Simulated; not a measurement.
# AgSbS2, revPBE: a self-consistent calculation at fixed positions

Program: an electronic-structure code (development build), plane waves with its own PAW datasets. The cell is a known structure type with other elements put in, then strained and with its atoms displaced. It was generated, and needn't be a real material.

## Input

Lengths are in Å, energies in eV and positions fractional. Keys for the starting density, mixing and convergence are left out.

```yaml
crystal:
  lattice:
    - [3.886347, -0.006268, 0.018507]
    - [-1.948602, 3.365228, -0.020978]
    - [-1.912876, 1.100342, 6.722759]
  atoms:
    - { symbol: Ag, position: [0.441369, 0.459447, 0.493785] }
    - { symbol: Sb, position: [0.993972, 0.941776, 0.990744] }
    - { symbol: S, position: [0.215242, 0.737414, 0.791318] }
    - { symbol: S, position: [0.79973, 0.291609, 0.230869] }
kpoints:
  mp_grid: { grid: [5, 5, 3], shift: [0.5, 0.5, 0.5] }
magnetization:
  spin_polarized: false
scf:
  occupations: { method: fermi_dirac }
  lower_state_search: "off"
hamiltonian:
  pseudopotentials: { kind: paw }
  xc: revpbe
basis:
  ecutwfc: 420
```

## Result

- Free energy: -15895.8462 eV per cell, -3973.9616 eV per atom (its zero depends on the PAW datasets)
- Energy extrapolated to zero smearing: -15895.8440 eV per cell
- Valence electrons: 46
- k-points at the start of the run: 38
- Spin: not polarised

Electrons near each atom are the smooth valence density's integral over a sphere (radii in Å: Ag 1.40, Sb 1.40, S 1.32). The spheres may overlap, only waves up to 11 Å⁻¹ are summed, and the values aren't ionic charges.

| Atom | Electrons |
|---|---|
| Ag 1 | 17.84 |
| Sb 2 | 13.10 |
| S 3 | 5.43 |
| S 4 | 5.31 |

Long-wave Fourier components of the smooth valence density, as the integral over the cell of the density times exp(-iG·r), in electrons:

| h k l | d, Å | Re | Im |
|---|---|---|---|
| 0 0 1 | 6.736 | -2.31 | -0.09 |
| 0 0 2 | 3.368 | 17.4 | 3.00 |
| 0 1 0 | 3.320 | -5.25 | 0.01 |
| 1 -1 -1 | 3.317 | -6.42 | -4.68 |
| 1 0 0 | 3.317 | -1.48 | -4.61 |
| 1 -1 0 | 3.208 | 16.1 | -1.74 |
| 1 0 -1 | 3.184 | 16.5 | 3.96 |
| 0 1 1 | 3.183 | 15.3 | 8.55 |
| 0 1 -1 | 2.808 | 24.1 | 4.95 |
| 1 0 1 | 2.804 | 24.0 | 5.05 |
| 1 -1 -2 | 2.788 | 23.4 | -2.28 |
| 1 -1 1 | 2.603 | -4.05 | -3.77 |
| 1 0 -2 | 2.578 | -5.35 | -4.03 |
| 0 1 2 | 2.576 | -4.56 | 0.07 |

This state isn't known to be the ground state.
